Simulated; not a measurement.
# Fe2Ti2O6, PBE +U: a self-consistent calculation at fixed positions

Program: an electronic-structure code (development build), plane waves with its own PAW datasets. The cell matches entry 9000909 of the Crystallography Open Database, at 0.984 times its volume per atom.

## Input

Lengths are in Å, energies in eV and positions fractional. Keys for the starting density, mixing and convergence are left out.

```yaml
crystal:
  lattice:
    - [2.54995696, 1.47222223, 4.70309925]
    - [-2.54995696, 1.47222223, 4.70309925]
    - [0.0, -2.94443451, 4.70309925]
  atoms:
    - { symbol: Fe, position: [0.35689, 0.35689, 0.35689], spin: 4.0 }
    - { symbol: Fe, position: [0.64311, 0.64311, 0.64311], spin: -4.0 }
    - { symbol: Ti, position: [0.14722, 0.14722, 0.14722], spin: 1.0 }
    - { symbol: Ti, position: [0.85278, 0.85278, 0.85278], spin: -1.0 }
    - { symbol: O, position: [0.56415, 0.95076, 0.21997] }
    - { symbol: O, position: [0.21997, 0.56415, 0.95076] }
    - { symbol: O, position: [0.95076, 0.21997, 0.56415] }
    - { symbol: O, position: [0.43585, 0.04924, 0.78003] }
    - { symbol: O, position: [0.78003, 0.43585, 0.04924] }
    - { symbol: O, position: [0.04924, 0.78003, 0.43585] }
  symmetry: { detect: false, time_reversal: true }
kpoints:
  mp_grid: { grid: [4, 4, 4], shift: [0.0, 0.0, 0.0] }
magnetization:
  spin_polarized: true
scf:
  occupations: { method: gaussian, width: 0.2112 }
  lower_state_search: "off"
hamiltonian:
  pseudopotentials: { kind: paw }
  xc: pbe
  hubbard:
    projectors: all-electron-ortho-atomic
    sites:
      - { species: Fe, l: d, u_eff: 6.06 }
      - { species: Ti, l: d, u_eff: 5.19 }
basis:
  ecutwfc: 420
```

## Result

- Free energy: -17360.5827 eV per cell, -1736.0583 eV per atom (its zero depends on the PAW datasets)
- Energy extrapolated to zero smearing: -17360.5827 eV per cell
- Valence electrons: 92
- k-points at the start of the run: 36
- Spin: collinear
- Total spin moment of the cell: about 0.0 μB

Electrons near each atom are the smooth valence density's integral over a sphere (radii in Å: Fe 1.40, Ti 1.40, O 0.95). The spheres may overlap, only waves up to 11 Å⁻¹ are summed, and the values aren't ionic charges. The spin moments are the program's own, from other spheres that don't overlap.

| Atom | Electrons | Spin moment, μB |
|---|---|---|
| Fe 1 | 15.37 | 3.44 |
| Fe 2 | 15.37 | -3.44 |
| Ti 3 | 11.94 | -0.01 |
| Ti 4 | 11.94 | 0.01 |
| O 5 | 5.79 | 0.00 |
| O 6 | 5.79 | 0.00 |
| O 7 | 5.79 | 0.00 |
| O 8 | 5.79 | 0.00 |
| O 9 | 5.79 | 0.00 |
| O 10 | 5.79 | 0.00 |

Long-wave Fourier components of the smooth valence density, as its integral over the cell times exp(-iG·r), in electrons:

| h k l | d, Å | Re | Im |
|---|---|---|---|
| 1 1 1 | 4.703 | 4.09 | 0.00 |
| 0 1 0 | 4.215 | -3.38 | 0.00 |
| 1 0 0 | 4.215 | -3.35 | 0.00 |
| 0 0 1 | 4.215 | -3.35 | 0.00 |
| 1 1 0 | 3.744 | -13.3 | 0.00 |
| 0 1 1 | 3.744 | -13.3 | 0.00 |
| 1 0 1 | 3.744 | -13.2 | 0.00 |
| 1 2 1 | 2.756 | -28.5 | 0.00 |
| 2 1 1 | 2.756 | -28.4 | 0.00 |
| 1 1 2 | 2.756 | -28.3 | 0.00 |
| 0 1 -1 | 2.550 | 21.3 | 0.00 |
| 1 0 -1 | 2.550 | 21.2 | 0.00 |
| 1 -1 0 | 2.550 | 21.2 | 0.00 |
| 2 2 1 | 2.378 | 2.01 | 0.00 |

This state isn't known to be the ground state.
